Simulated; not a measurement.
# ZrRb2Cl6, r2SCAN: a self-consistent calculation at fixed positions

Program: an electronic-structure code (development build), plane waves with its own PAW datasets. The cell matches entry 1010195 of the Crystallography Open Database, at 0.996 times its volume per atom.

## Input

Lengths are in Å, energies in eV and positions fractional. Keys for the starting density, mixing and convergence are left out.

```yaml
crystal:
  lattice:
    - [0.0, 5.081598, 5.081598]
    - [5.081598, 0.0, 5.081598]
    - [5.081598, 5.081598, 0.0]
  atoms:
    - { symbol: Zr, position: [0.0, 0.0, 0.0] }
    - { symbol: Rb, position: [0.25, 0.25, 0.25] }
    - { symbol: Rb, position: [0.75, 0.75, 0.75] }
    - { symbol: Cl, position: [0.76, 0.24, 0.24] }
    - { symbol: Cl, position: [0.24, 0.76, 0.24] }
    - { symbol: Cl, position: [0.24, 0.76, 0.76] }
    - { symbol: Cl, position: [0.76, 0.24, 0.76] }
    - { symbol: Cl, position: [0.24, 0.24, 0.76] }
    - { symbol: Cl, position: [0.76, 0.76, 0.24] }
kpoints:
  mp_grid: { grid: [3, 3, 3], shift: [0.0, 0.0, 0.0] }
magnetization:
  spin_polarized: false
scf:
  occupations: { method: gaussian, width: 0.0394 }
  lower_state_search: "off"
hamiltonian:
  pseudopotentials: { kind: paw }
  xc: r2scan
basis:
  ecutwfc: 500
```

## Result

- Free energy: -17272.6268 eV per cell, -1919.1808 eV per atom (its zero depends on the PAW datasets)
- Energy extrapolated to zero smearing: -17272.6268 eV per cell
- Valence electrons: 72
- k-points at the start of the run: 4
- Spin: not polarised

Electrons near each atom are the smooth valence density's integral over a sphere (radii in Å: Zr 1.40, Rb 1.40, Cl 1.28). The spheres may overlap, only waves up to 11 Å⁻¹ are summed, and the values aren't ionic charges.

| Atom | Electrons |
|---|---|
| Zr 1 | 10.03 |
| Rb 2 | 7.44 |
| Rb 3 | 7.44 |
| Cl 4 | 6.27 |
| Cl 5 | 6.27 |
| Cl 6 | 6.27 |
| Cl 7 | 6.27 |
| Cl 8 | 6.27 |
| Cl 9 | 6.27 |

Long-wave Fourier components of the smooth valence density, as its integral over the cell times exp(-iG·r), in electrons:

| h k l | d, Å | Re | Im |
|---|---|---|---|
| 0 0 1 | 5.868 | 11.6 | 0.00 |
| 0 1 0 | 5.868 | 11.6 | 0.00 |
| 1 0 0 | 5.868 | 11.6 | 0.00 |
| 1 1 1 | 5.868 | 11.6 | 0.00 |
| 0 1 1 | 5.082 | 7.04 | 0.00 |
| 1 0 1 | 5.082 | 7.04 | 0.00 |
| 1 1 0 | 5.082 | 7.04 | 0.00 |
| 0 1 -1 | 3.593 | 8.42 | 0.00 |
| 1 0 -1 | 3.593 | 8.42 | 0.00 |
| 1 1 2 | 3.593 | 8.42 | 0.00 |
| 1 2 1 | 3.593 | 8.42 | 0.00 |
| 1 -1 0 | 3.593 | 8.42 | 0.00 |
| 2 1 1 | 3.593 | 8.42 | 0.00 |
| 0 1 2 | 3.064 | 5.43 | 0.00 |

This state isn't known to be the ground state.
